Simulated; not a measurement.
# In8Ho2, a composed functional: a self-consistent calculation at fixed positions

Program: an electronic-structure code (development build), plane waves with its own PAW datasets. The cell is a known structure type with other elements put in, at an estimated volume. It was generated, and needn't be a real material.

## Input

Lengths are in Å, energies in eV and positions fractional. Keys for the starting density, mixing and convergence are left out.

```yaml
crystal:
  lattice:
    - [0.0, 5.04189944, 0.0]
    - [5.89721277, -2.52095022, 0.0]
    - [-1.84277981, 2.52095022, -8.87200323]
  atoms:
    - { symbol: In, position: [0.1536, 0.9606, 0.6534] }
    - { symbol: In, position: [0.8464, 0.0394, 0.3466] }
    - { symbol: In, position: [0.4227, 0.2696, 0.4242] }
    - { symbol: In, position: [0.5773, 0.7304, 0.5758] }
    - { symbol: In, position: [0.4382, 0.773, 0.8966] }
    - { symbol: In, position: [0.5618, 0.227, 0.1034] }
    - { symbol: Ho, position: [0.1651, 0.6234, 0.2932] }
    - { symbol: Ho, position: [0.8349, 0.3766, 0.7068] }
    - { symbol: In, position: [0.1546, 0.2579, 0.9487] }
    - { symbol: In, position: [0.8454, 0.7421, 0.0513] }
kpoints:
  mp_grid: { grid: [4, 3, 2], shift: [0.0, 0.0, 0.0] }
magnetization:
  spin_polarized: false
scf:
  occupations: { method: gaussian, width: 0.0198 }
  lower_state_search: standard
hamiltonian:
  pseudopotentials: { kind: paw }
  xc: { exchange: r2scan, correlation: pbe }
basis:
  ecutwfc: 500
```

## Result

- Free energy: -67546.2798 eV per cell, -6754.6280 eV per atom (its zero depends on the PAW datasets)
- Energy extrapolated to zero smearing: -67546.2659 eV per cell
- Valence electrons: 146
- k-points at the start of the run: 14
- Spin: not polarised

Electrons near each atom are the smooth valence density's integral over a sphere (radii in Å: In 1.40, Ho 1.40). The spheres may overlap, only waves up to 11 Å⁻¹ are summed, and the values aren't ionic charges.

| Atom | Electrons |
|---|---|
| In 1 | 11.50 |
| In 2 | 11.50 |
| In 3 | 11.56 |
| In 4 | 11.56 |
| In 5 | 11.48 |
| In 6 | 11.48 |
| Ho 7 | 18.79 |
| Ho 8 | 18.79 |
| In 9 | 11.48 |
| In 10 | 11.48 |

Long-wave Fourier components of the smooth valence density, as its integral over the cell times exp(-iG·r), in electrons:

| h k l | d, Å | Re | Im |
|---|---|---|---|
| 0 0 1 | 8.872 | -3.66 | 0.00 |
| 0 1 0 | 5.774 | -5.24 | 0.00 |
| 0 1 -1 | 5.364 | -5.05 | 0.00 |
| 1 -1 1 | 4.563 | 3.50 | 0.00 |
| 1 0 0 | 4.563 | 3.51 | 0.00 |
| 0 1 1 | 4.444 | 2.71 | 0.00 |
| 0 0 2 | 4.436 | -2.74 | 0.00 |
| 1 0 1 | 4.385 | -8.07 | 0.00 |
| 1 -1 0 | 4.385 | -8.05 | 0.00 |
| 0 1 -2 | 3.924 | 10.4 | 0.00 |
| 1 -1 2 | 3.794 | 8.90 | 0.00 |
| 1 0 -1 | 3.794 | 8.88 | 0.00 |
| 1 0 2 | 3.506 | -0.40 | 0.00 |
| 1 -1 -1 | 3.506 | -0.41 | 0.00 |

This state isn't known to be the ground state.
